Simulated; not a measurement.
# TmN, PBE: a self-consistent calculation at fixed positions

Program: an electronic-structure code (development build), plane waves with its own PAW datasets. The cell is a known structure type with other elements put in, then strained and with its atoms displaced. It was generated, and needn't be a real material.

## Input

Lengths are in Å, energies in eV and positions fractional. Keys for the starting density, mixing and convergence are left out.

```yaml
crystal:
  lattice:
    - [-0.003144, 2.345131, 2.351518]
    - [2.331945, -0.000726, 2.349099]
    - [2.339253, 2.35002, -0.008034]
  atoms:
    - { symbol: Tm, position: [0.009387, 0.003678, 0.001834] }
    - { symbol: "N", position: [0.503104, 0.514789, 0.481181] }
kpoints:
  mp_grid: { grid: [7, 7, 7], shift: [0.5, 0.0, 0.5] }
magnetization:
  spin_polarized: false
scf:
  occupations: { method: fermi_dirac }
  lower_state_search: "off"
hamiltonian:
  pseudopotentials: { kind: paw }
  xc: pbe
basis:
  ecutwfc: 420
```

## Result

- Free energy: -13297.8231 eV per cell, -6648.9115 eV per atom (its zero depends on the PAW datasets)
- Energy extrapolated to zero smearing: -13297.6740 eV per cell
- Valence electrons: 28
- k-points at the start of the run: 172
- Spin: not polarised

Electrons near each atom are the smooth valence density's integral over a sphere (radii in Å: Tm 1.40, N 1.02). The spheres may overlap, only waves up to 11 Å⁻¹ are summed, and the values aren't ionic charges.

| Atom | Electrons |
|---|---|
| Tm 1 | 21.17 |
| N 2 | 4.91 |

Long-wave Fourier components of the smooth valence density, as its integral over the cell times exp(-iG·r), in electrons:

| h k l | d, Å | Re | Im |
|---|---|---|---|
| 0 0 1 | 2.717 | 11.6 | -0.55 |
| 1 0 0 | 2.710 | 11.6 | -0.81 |
| 0 1 0 | 2.706 | 11.6 | -0.04 |
| 1 1 1 | 2.705 | 11.5 | -1.40 |
| 1 1 0 | 2.354 | 16.0 | -1.40 |
| 1 0 1 | 2.348 | 16.0 | -0.66 |
| 0 1 1 | 2.337 | 15.9 | -0.39 |
| 0 1 -1 | 1.665 | 10.6 | -0.40 |
| 1 0 -1 | 1.662 | 10.6 | -0.63 |
| 2 1 1 | 1.661 | 10.5 | -1.43 |
| 1 1 2 | 1.658 | 10.5 | -0.80 |
| 1 2 1 | 1.655 | 10.5 | -1.19 |
| 1 -1 0 | 1.655 | 10.6 | -0.23 |
| 1 1 -1 | 1.421 | 6.58 | -0.33 |

This state isn't known to be the ground state.
